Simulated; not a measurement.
# B3N, a composed functional: a self-consistent calculation at fixed positions

Program: an electronic-structure code (development build), plane waves with its own PAW datasets. The cell is a crystal's, with a point defect. It was generated, and needn't be a real material.

## Input

Lengths are in Å, energies in eV and positions fractional. Keys for the starting density, mixing and convergence are left out.

```yaml
crystal:
  lattice:
    - [3.384372, -0.070086, -0.076639]
    - [-0.070086, 3.670288, -0.022583]
    - [-0.076639, -0.022583, 3.439643]
  atoms:
    - { symbol: B, position: [0.019572, 0.477112, 0.447489] }
    - { symbol: B, position: [0.48006, 0.968549, 0.457922] }
    - { symbol: B, position: [0.502775, 0.411294, 0.051267] }
    - { symbol: "N", position: [0.5146, 0.516395, 0.49927] }
kpoints:
  mp_grid: { grid: [5, 5, 5], shift: [0.5, 0.5, 0.0] }
magnetization:
  spin_polarized: false
scf:
  occupations: { method: gaussian, width: 0.2904 }
  lower_state_search: "off"
hamiltonian:
  pseudopotentials: { kind: paw }
  xc: { exchange: { rpbe: 0.44, rpw86: 0.56 }, correlation: vwn5 }
basis:
  ecutwfc: 420
```

## Result

- Free energy: -869.7970 eV per cell, -217.4492 eV per atom (its zero depends on the PAW datasets)
- Energy extrapolated to zero smearing: -869.7631 eV per cell
- Valence electrons: 14
- k-points at the start of the run: 63
- Spin: not polarised

Electrons near each atom are the smooth valence density's integral over a sphere (radii in Å: B 1.15, N 1.02). The spheres may overlap, only waves up to 11 Å⁻¹ are summed, and the values aren't ionic charges.

| Atom | Electrons |
|---|---|
| B 1 | 2.72 |
| B 2 | 2.54 |
| B 3 | 2.77 |
| N 4 | 5.18 |

Long-wave Fourier components of the smooth valence density, as its integral over the cell times exp(-iG·r), in electrons:

| h k l | d, Å | Re | Im |
|---|---|---|---|
| 0 1 0 | 3.668 | -5.06 | -0.50 |
| 0 0 1 | 3.437 | -4.99 | -1.50 |
| 1 0 0 | 3.380 | -5.02 | -0.03 |
| 1 -1 0 | 2.537 | 1.84 | -0.23 |
| 0 1 -1 | 2.526 | 2.35 | -1.19 |
| 0 1 1 | 2.490 | 1.91 | -0.57 |
| 1 0 -1 | 2.466 | 2.03 | -0.22 |
| 1 1 0 | 2.437 | 1.78 | -0.42 |
| 1 0 1 | 2.357 | 1.91 | 0.15 |
| 1 -1 -1 | 2.065 | -0.94 | -0.71 |
| 1 1 -1 | 2.029 | -1.04 | 0.68 |
| 1 -1 1 | 2.018 | -1.10 | -0.25 |
| 1 1 1 | 1.950 | -0.98 | 0.96 |
| 0 2 0 | 1.834 | 2.52 | 0.03 |

This state isn't known to be the ground state.
